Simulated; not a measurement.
# F5Bi, a composed functional: a self-consistent calculation at fixed positions

Program: an electronic-structure code (development build), plane waves with its own PAW datasets. The cell is a known structure type with other elements put in, at an estimated volume, with no exact symmetry. It was generated, and needn't be a real material.

## Input

Lengths are in Å, energies in eV and positions fractional. Keys for the starting density, mixing and convergence are left out.

```yaml
crystal:
  lattice:
    - [0.01027315, -0.0151736, 4.19209357]
    - [3.28130119, -3.20072182, 2.11584721]
    - [3.33233777, 3.26203154, -2.0998602]
  atoms:
    - { symbol: F, position: [0.1154, 0.150183, 0.383179] }
    - { symbol: F, position: [0.281014, 0.617055, 0.176284] }
    - { symbol: F, position: [0.884416, 0.823094, 0.618661] }
    - { symbol: F, position: [0.751407, 0.334368, 0.822108] }
    - { symbol: Bi, position: [0.018484, 0.966783, 0.990446] }
    - { symbol: F, position: [0.484533, 0.016604, 0.014514] }
kpoints:
  mp_grid: { grid: [3, 2, 2], shift: [0, 0, 0] }
magnetization:
  spin_polarized: false
scf:
  occupations: { method: cold, width: 0.1591 }
hamiltonian:
  pseudopotentials: { kind: paw }
  xc: { exchange: pbesol, correlation: pbesol, exx: { coeff: 0.296 } }
basis:
  ecutwfc: 420
```

## Result

The hybrid ran on the mesh above. Its free energy and density were then corrected to a 5×4×4 mesh, by adding the change that a PBEsol run showed between the two meshes.

- Free energy: -16304.4909 eV per cell, -2717.4151 eV per atom (its zero depends on the PAW datasets)
- Valence electrons: 50
- k-points at the start of the run: 8
- Spin: not polarised

Electrons near each atom are the smooth valence density's integral over a sphere (radii in Å: F 0.96, Bi 1.40). The spheres may overlap, only waves up to 11 Å⁻¹ are summed, and the values aren't ionic charges.

| Atom | Electrons |
|---|---|
| F 1 | 6.70 |
| F 2 | 6.81 |
| F 3 | 6.77 |
| F 4 | 6.79 |
| Bi 5 | 13.85 |
| F 6 | 6.79 |

Long-wave Fourier components of the smooth valence density, as the integral over the cell of the density times exp(-iG·r), in electrons:

| h k l | d, Å | Re | Im |
|---|---|---|---|
| 0 0 1 | 4.660 | 13.0 | 0.11 |
| 0 1 0 | 4.573 | 15.2 | 0.76 |
| 1 1 0 | 3.549 | 10.6 | 1.15 |
| 1 0 -1 | 3.533 | 11.7 | -3.72 |
| 1 1 -1 | 3.526 | 10.9 | 0.58 |
| 1 0 0 | 3.503 | 10.7 | -1.49 |
| 0 1 1 | 3.306 | 7.42 | 0.98 |
| 0 1 -1 | 3.223 | 5.07 | -0.27 |
| 1 1 1 | 2.422 | 4.34 | 1.43 |
| 1 0 -2 | 2.419 | 3.57 | -3.72 |
| 1 2 0 | 2.405 | -16.5 | -1.01 |
| 1 1 -2 | 2.401 | -17.0 | -2.27 |
| 1 0 1 | 2.390 | -17.0 | 0.53 |
| 1 -1 -1 | 2.387 | -16.0 | -0.68 |

This state isn't known to be the ground state.
